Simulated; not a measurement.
# CaAu2Ge2, PBE: a self-consistent calculation at fixed positions

Program: an electronic-structure code (development build), plane waves with its own PAW datasets. The cell is a known structure type with other elements put in, at an estimated volume. It was generated, and needn't be a real material.

## Input

Lengths are in Å, energies in eV and positions fractional. Keys for the starting density, mixing and convergence are left out.

```yaml
crystal:
  lattice:
    - [0.0, 4.437572, 0.0]
    - [4.437572, 0.0, 0.0]
    - [2.218786, 2.218786, -5.146351]
  atoms:
    - { symbol: Ca, position: [0.0, 0.0, 0.0] }
    - { symbol: Au, position: [0.75, 0.25, 0.5] }
    - { symbol: Au, position: [0.25, 0.75, 0.5] }
    - { symbol: Ge, position: [0.362, 0.362, 0.276] }
    - { symbol: Ge, position: [0.638, 0.638, 0.724] }
kpoints:
  mp_grid: { grid: [5, 5, 4], shift: [0.0, 0.0, 0.5] }
magnetization:
  spin_polarized: false
scf:
  occupations: { method: fermi_dirac }
  lower_state_search: "off"
hamiltonian:
  pseudopotentials: { kind: paw }
  xc: pbe
basis:
  ecutwfc: 420
```

## Result

- Free energy: -36707.0893 eV per cell, -7341.4179 eV per atom (its zero depends on the PAW datasets)
- Energy extrapolated to zero smearing: -36707.0570 eV per cell
- Valence electrons: 76
- k-points at the start of the run: 30
- Spin: not polarised

Electrons near each atom are the smooth valence density's integral over a sphere (radii in Å: Ca 1.40, Au 1.40, Ge 1.40). The spheres may overlap, only waves up to 11 Å⁻¹ are summed, and the values aren't ionic charges.

| Atom | Electrons |
|---|---|
| Ca 1 | 8.36 |
| Au 2 | 18.08 |
| Au 3 | 18.08 |
| Ge 4 | 13.16 |
| Ge 5 | 13.16 |

Long-wave Fourier components of the smooth valence density, as its integral over the cell times exp(-iG·r), in electrons:

| h k l | d, Å | Re | Im |
|---|---|---|---|
| 0 0 1 | 5.146 | -28.0 | 0.00 |
| 0 1 0 | 4.075 | -7.58 | 0.00 |
| 0 1 1 | 4.075 | -7.58 | 0.00 |
| 1 0 0 | 4.075 | -7.58 | 0.00 |
| 1 0 1 | 4.075 | -7.58 | 0.00 |
| 1 1 1 | 3.138 | 1.21 | 0.00 |
| 1 -1 0 | 3.138 | 1.21 | 0.00 |
| 0 1 2 | 2.714 | 20.6 | 0.00 |
| 0 1 -1 | 2.714 | 20.6 | 0.00 |
| 1 0 2 | 2.714 | 20.6 | 0.00 |
| 1 0 -1 | 2.714 | 20.6 | 0.00 |
| 1 1 0 | 2.679 | 23.1 | 0.00 |
| 1 1 2 | 2.679 | 23.1 | 0.00 |
| 1 -1 1 | 2.679 | 23.1 | 0.00 |

This state isn't known to be the ground state.
